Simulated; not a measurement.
# O6FeReSr2, a composed functional: a self-consistent calculation at fixed positions

Program: an electronic-structure code (development build), plane waves with its own PAW datasets. The cell is a known structure type with other elements put in, at an estimated volume. It was generated, and needn't be a real material.

## Input

Lengths are in Å, energies in eV and positions fractional. Keys for the starting density, mixing and convergence are left out.

```yaml
crystal:
  lattice:
    - [0.0, 5.567634, 0.0]
    - [5.567634, 0.0, 0.0]
    - [2.783817, 2.783817, -3.97904]
  atoms:
    - { symbol: O, position: [0.2282, 0.2897, 0.0] }
    - { symbol: O, position: [0.2897, 0.7718, 0.0] }
    - { symbol: O, position: [0.7718, 0.7103, 0.0] }
    - { symbol: O, position: [0.7103, 0.2282, 0.0] }
    - { symbol: Fe, position: [0.0, 0.0, 0.0] }
    - { symbol: Re, position: [0.5, 0.5, 0.0] }
    - { symbol: Sr, position: [0.75, 0.25, 0.5] }
    - { symbol: Sr, position: [0.25, 0.75, 0.5] }
    - { symbol: O, position: [0.2575, 0.2575, 0.485] }
    - { symbol: O, position: [0.7425, 0.7425, 0.515] }
kpoints:
  mp_grid: { grid: [4, 4, 5], shift: [0.5, 0.5, 0.0] }
magnetization:
  spin_polarized: false
scf:
  occupations: { method: fermi_dirac }
  lower_state_search: "off"
hamiltonian:
  pseudopotentials: { kind: paw }
  xc: { exchange: r2scan, correlation: pbesol }
basis:
  ecutwfc: 500
```

## Result

- Free energy: -25934.4682 eV per cell, -2593.4468 eV per atom (its zero depends on the PAW datasets)
- Energy extrapolated to zero smearing: -25934.3569 eV per cell
- Valence electrons: 87
- k-points at the start of the run: 40
- Spin: not polarised

Electrons near each atom are the smooth valence density's integral over a sphere (radii in Å: O 0.95, Fe 1.40, Re 1.40, Sr 1.40). The spheres may overlap, only waves up to 11 Å⁻¹ are summed, and the values aren't ionic charges.

| Atom | Electrons |
|---|---|
| O 1 | 5.80 |
| O 2 | 5.79 |
| O 3 | 5.80 |
| O 4 | 5.79 |
| Fe 5 | 15.84 |
| Re 6 | 14.69 |
| Sr 7 | 8.02 |
| Sr 8 | 8.02 |
| O 9 | 5.78 |
| O 10 | 5.78 |

Long-wave Fourier components of the smooth valence density, as its integral over the cell times exp(-iG·r), in electrons:

| h k l | d, Å | Re | Im |
|---|---|---|---|
| 0 1 0 | 4.562 | 0.80 | 0.00 |
| 0 1 1 | 4.562 | 0.80 | 0.00 |
| 1 0 0 | 4.562 | 0.80 | 0.00 |
| 1 0 1 | 4.562 | 0.80 | 0.00 |
| 0 0 1 | 3.979 | 21.2 | 0.00 |
| 1 1 1 | 3.937 | 20.4 | 0.00 |
| 1 -1 0 | 3.937 | 20.4 | 0.00 |
| 1 1 0 | 2.799 | 17.6 | 0.00 |
| 1 1 2 | 2.799 | 17.6 | 0.00 |
| 1 -1 1 | 2.799 | 17.6 | 0.00 |
| 1 -1 -1 | 2.799 | 17.6 | 0.00 |
| 0 2 1 | 2.784 | 19.4 | 0.00 |
| 2 0 1 | 2.784 | 19.4 | 0.00 |
| 0 1 2 | 2.395 | 3.97 | 0.00 |

This state isn't known to be the ground state.
